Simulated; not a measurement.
# Ca4Ni4Ge4H4, PBE +U: a self-consistent calculation at fixed positions

Program: an electronic-structure code (development build), plane waves with its own PAW datasets. The cell matches entry 4118243 of the Crystallography Open Database, at 0.962 times its volume per atom.

## Input

Lengths are in Å, energies in eV and positions fractional. Keys for the starting density, mixing and convergence are left out.

```yaml
crystal:
  lattice:
    - [3.9480795, 3.9480795, 0.0]
    - [3.9480795, -3.9480795, 0.0]
    - [0.0, 0.0, 7.65989613]
  atoms:
    - { symbol: Ca, position: [0.25, 0.0, 0.15473], spin: 0.6 }
    - { symbol: Ca, position: [0.75, 0.5, 0.15473], spin: 0.6 }
    - { symbol: Ca, position: [0.25, 0.5, 0.84527], spin: 0.6 }
    - { symbol: Ca, position: [0.75, 0.0, 0.84527], spin: 0.6 }
    - { symbol: Ni, position: [0.0, 0.75, 0.5], spin: 0.6 }
    - { symbol: Ni, position: [0.5, 0.25, 0.5], spin: 0.6 }
    - { symbol: Ni, position: [0.0, 0.25, 0.5], spin: -0.6 }
    - { symbol: Ni, position: [0.5, 0.75, 0.5], spin: 0.6 }
    - { symbol: Ge, position: [0.25, 0.0, 0.65441], spin: 0.6 }
    - { symbol: Ge, position: [0.75, 0.5, 0.65441], spin: 0.6 }
    - { symbol: Ge, position: [0.25, 0.5, 0.34559], spin: 0.6 }
    - { symbol: Ge, position: [0.75, 0.0, 0.34559], spin: 0.6 }
    - { symbol: H, position: [0.0, 0.75, 0.0], spin: 0.6 }
    - { symbol: H, position: [0.5, 0.25, 0.0], spin: 0.6 }
    - { symbol: H, position: [0.0, 0.25, 0.0], spin: 0.6 }
    - { symbol: H, position: [0.5, 0.75, 0.0], spin: 0.6 }
kpoints:
  mp_grid: { grid: [3, 3, 3], shift: [0.5, 0.5, 0.0] }
magnetization:
  spin_polarized: true
scf:
  occupations: { method: cold, width: 0.0193 }
  lower_state_search: "off"
hamiltonian:
  pseudopotentials: { kind: paw }
  xc: pbe
  hubbard:
    projectors: all-electron-ortho-atomic
    sites: [{ species: Ni, l: d, u_eff: 2.65 }]
basis:
  ecutwfc: 420
```

## Result

- Free energy: -47872.8287 eV per cell, -2992.0518 eV per atom (its zero depends on the PAW datasets)
- Valence electrons: 172
- Spin: collinear
- Total spin moment of the cell: about 2.2 μB

Electrons near each atom are the smooth valence density's integral over a sphere (radii in Å: Ca 1.40, Ni 1.38, Ge 1.40, H 0.66). The spheres may overlap, only waves up to 11 Å⁻¹ are summed, and the values aren't ionic charges. The spin moments are the program's own, from other spheres that don't overlap.

| Atom | Electrons | Spin moment, μB |
|---|---|---|
| Ca 1 | 8.49 | 0.01 |
| Ca 2 | 8.49 | 0.01 |
| Ca 3 | 8.49 | 0.01 |
| Ca 4 | 8.49 | 0.01 |
| Ni 5 | 17.96 | 0.41 |
| Ni 6 | 17.96 | 0.41 |
| Ni 7 | 17.96 | 0.41 |
| Ni 8 | 17.96 | 0.41 |
| Ge 9 | 13.29 | 0.03 |
| Ge 10 | 13.29 | 0.03 |
| Ge 11 | 13.29 | 0.03 |
| Ge 12 | 13.29 | 0.03 |
| H 13 | 0.66 | 0.00 |
| H 14 | 0.66 | 0.00 |
| H 15 | 0.66 | 0.00 |
| H 16 | 0.66 | 0.00 |

Long-wave Fourier components of the smooth valence density, as its integral over the cell times exp(-iG·r), in electrons:

| h k l | d, Å | Re | Im |
|---|---|---|---|
| 0 0 1 | 7.660 | -74.3 | 0.00 |
| 0 0 2 | 3.830 | 38.0 | 0.00 |
| 1 1 1 | 3.509 | 13.7 | 0.00 |
| 1 1 -1 | 3.509 | -13.7 | 0.00 |
| 1 -1 1 | 3.509 | 13.7 | 0.00 |
| 1 -1 -1 | 3.509 | -13.7 | 0.00 |
| 0 2 0 | 2.792 | 2.53 | 0.00 |
| 2 0 0 | 2.792 | -2.53 | 0.00 |
| 1 1 2 | 2.749 | -53.5 | 0.00 |
| 1 1 -2 | 2.749 | 53.5 | 0.00 |
| 1 -1 2 | 2.749 | -53.5 | 0.00 |
| 1 -1 -2 | 2.749 | 53.5 | 0.00 |
| 0 2 1 | 2.623 | 39.1 | 0.00 |
| 0 2 -1 | 2.623 | 39.1 | 0.00 |

This state isn't known to be the ground state.
